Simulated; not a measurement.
# ZrGaNi2, PBE +U: a self-consistent calculation at fixed positions

Program: an electronic-structure code (development build), plane waves with its own PAW datasets. The cell is strained, with displaced atoms. It was generated, and needn't be a real material.

## Input

Lengths are in Å, energies in eV and positions fractional. Keys for the starting density, mixing and convergence are left out.

```yaml
crystal:
  lattice:
    - [0.008798, 3.109668, 3.119242]
    - [3.125736, 0.001678, 3.126363]
    - [3.145066, 3.136118, -0.017652]
  atoms:
    - { symbol: Zr, position: [0.514723, 0.493719, 0.536884] }
    - { symbol: Ga, position: [0.96761, 0.999567, 0.997176] }
    - { symbol: Ni, position: [0.241017, 0.261236, 0.253774] }
    - { symbol: Ni, position: [0.783007, 0.723905, 0.733525] }
kpoints:
  mp_grid: { grid: [5, 5, 5], shift: [0.0, 0.5, 0.0] }
magnetization:
  spin_polarized: false
scf:
  occupations: { method: cold, width: 0.0123 }
  lower_state_search: "off"
hamiltonian:
  pseudopotentials: { kind: paw }
  xc: pbe
  hubbard:
    projectors: all-electron-ortho-atomic
    sites: [{ species: Zr, l: d, u_eff: 6.84 }]
basis:
  ecutwfc: 420
```

## Result

- Free energy: -19641.0057 eV per cell, -4910.2514 eV per atom (its zero depends on the PAW datasets)
- Energy extrapolated to zero smearing: -19641.0057 eV per cell
- Valence electrons: 61
- k-points at the start of the run: 63
- Spin: not polarised

Electrons near each atom are the smooth valence density's integral over a sphere (radii in Å: Zr 1.40, Ga 1.40, Ni 1.38). The spheres may overlap, only waves up to 11 Å⁻¹ are summed, and the values aren't ionic charges.

| Atom | Electrons |
|---|---|
| Zr 1 | 9.95 |
| Ga 2 | 12.20 |
| Ni 3 | 17.74 |
| Ni 4 | 17.79 |

Eigenvalues of the Hubbard occupation matrices (for one spin):

- Zr 1 4d: 0.17 0.18 0.33 0.36 0.39

Long-wave Fourier components of the smooth valence density, as the integral over the cell of the density times exp(-iG·r), in electrons:

| h k l | d, Å | Re | Im |
|---|---|---|---|
| 0 0 1 | 3.637 | 1.22 | 1.75 |
| 1 1 1 | 3.609 | 4.43 | 4.24 |
| 0 1 0 | 3.607 | -0.54 | -0.42 |
| 1 0 0 | 3.596 | 6.66 | 2.38 |
| 1 1 0 | 3.131 | -12.7 | 2.39 |
| 0 1 1 | 3.131 | -12.0 | -3.39 |
| 1 0 1 | 3.122 | -12.9 | 1.07 |
| 1 1 2 | 2.221 | 33.1 | 1.09 |
| 0 1 -1 | 2.220 | 33.8 | 1.06 |
| 1 0 -1 | 2.218 | 33.2 | -0.67 |
| 1 2 1 | 2.211 | 33.2 | 2.06 |
| 2 1 1 | 2.202 | 32.6 | 0.28 |
| 1 -1 0 | 2.201 | 32.7 | -1.68 |
| 0 1 2 | 1.895 | 8.85 | 2.03 |

This state isn't known to be the ground state. Spin polarisation was switched off, and a magnetic state may lie much lower.
